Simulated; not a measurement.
# Y2Li2F8Cl, r2SCAN: a self-consistent calculation at fixed positions

Program: an electronic-structure code (development build), plane waves with its own PAW datasets. The cell is a crystal's, with a point defect. It was generated, and needn't be a real material.

## Input

Lengths are in Å, energies in eV and positions fractional. Keys for the starting density, mixing and convergence are left out.

```yaml
crystal:
  lattice:
    - [-0.055647, 5.605189, -0.083261]
    - [5.608477, -0.055647, -0.146782]
    - [2.929057, 2.861356, -5.867373]
  atoms:
    - { symbol: "Y", position: [0.504425, 0.499357, 0.014321] }
    - { symbol: "Y", position: [0.246005, 0.743278, 0.504637] }
    - { symbol: Li, position: [0.997888, 0.985111, 0.997646] }
    - { symbol: Li, position: [0.738181, 0.246112, 0.512456] }
    - { symbol: F, position: [0.239809, 0.326454, 0.863249] }
    - { symbol: F, position: [0.070615, 0.171711, 0.347262] }
    - { symbol: F, position: [0.93993, 0.831261, 0.831966] }
    - { symbol: F, position: [0.568464, 0.463216, 0.361712] }
    - { symbol: F, position: [0.551863, 0.931919, 0.644251] }
    - { symbol: F, position: [0.68962, 0.087994, 0.140738] }
    - { symbol: F, position: [0.826893, 0.418041, 0.65063] }
    - { symbol: F, position: [0.169813, 0.773275, 0.148128] }
    - { symbol: Cl, position: [0.961111, 0.40752, 0.086331] }
kpoints:
  mp_grid: { grid: [4, 4, 3], shift: [0.0, 0.0, 0.5] }
magnetization:
  spin_polarized: false
scf:
  occupations: { method: fermi_dirac }
  lower_state_search: "off"
hamiltonian:
  pseudopotentials: { kind: paw }
  xc: r2scan
basis:
  ecutwfc: 500
```

## Result

- Free energy: -15705.8462 eV per cell, -1208.1420 eV per atom (its zero depends on the PAW datasets)
- Energy extrapolated to zero smearing: -15705.7749 eV per cell
- Valence electrons: 91
- k-points at the start of the run: 26
- Spin: not polarised

Electrons near each atom are the smooth valence density's integral over a sphere (radii in Å: Y 1.40, Li 1.40, F 0.96, Cl 1.28). The spheres may overlap, only waves up to 11 Å⁻¹ are summed, and the values aren't ionic charges.

| Atom | Electrons |
|---|---|
| Y 1 | 8.47 |
| Y 2 | 8.37 |
| Li 3 | 4.06 |
| Li 4 | 4.81 |
| F 5 | 6.73 |
| F 6 | 6.73 |
| F 7 | 6.73 |
| F 8 | 6.71 |
| F 9 | 6.72 |
| F 10 | 6.74 |
| F 11 | 6.70 |
| F 12 | 6.71 |
| Cl 13 | 6.41 |

Long-wave Fourier components of the smooth valence density, as its integral over the cell times exp(-iG·r), in electrons:

| h k l | d, Å | Re | Im |
|---|---|---|---|
| 0 0 1 | 5.744 | 4.64 | -2.77 |
| 0 1 1 | 5.144 | -8.50 | -1.48 |
| 1 0 1 | 5.098 | 2.35 | -0.56 |
| 1 0 0 | 4.976 | 4.05 | 0.41 |
| 0 1 0 | 4.933 | -6.39 | -2.24 |
| 1 -1 0 | 4.004 | -4.28 | 1.05 |
| 1 1 1 | 3.920 | -5.20 | -2.49 |
| 1 1 2 | 3.330 | 11.0 | -0.20 |
| 1 -1 -1 | 3.309 | 10.4 | -0.80 |
| 1 -1 1 | 3.260 | 12.2 | 2.05 |
| 0 1 2 | 3.243 | -0.28 | -2.99 |
| 1 0 2 | 3.208 | 6.15 | 0.25 |
| 1 1 0 | 3.153 | 14.3 | 0.42 |
| 1 0 -1 | 3.117 | 7.59 | -2.72 |

This state isn't known to be the ground state.
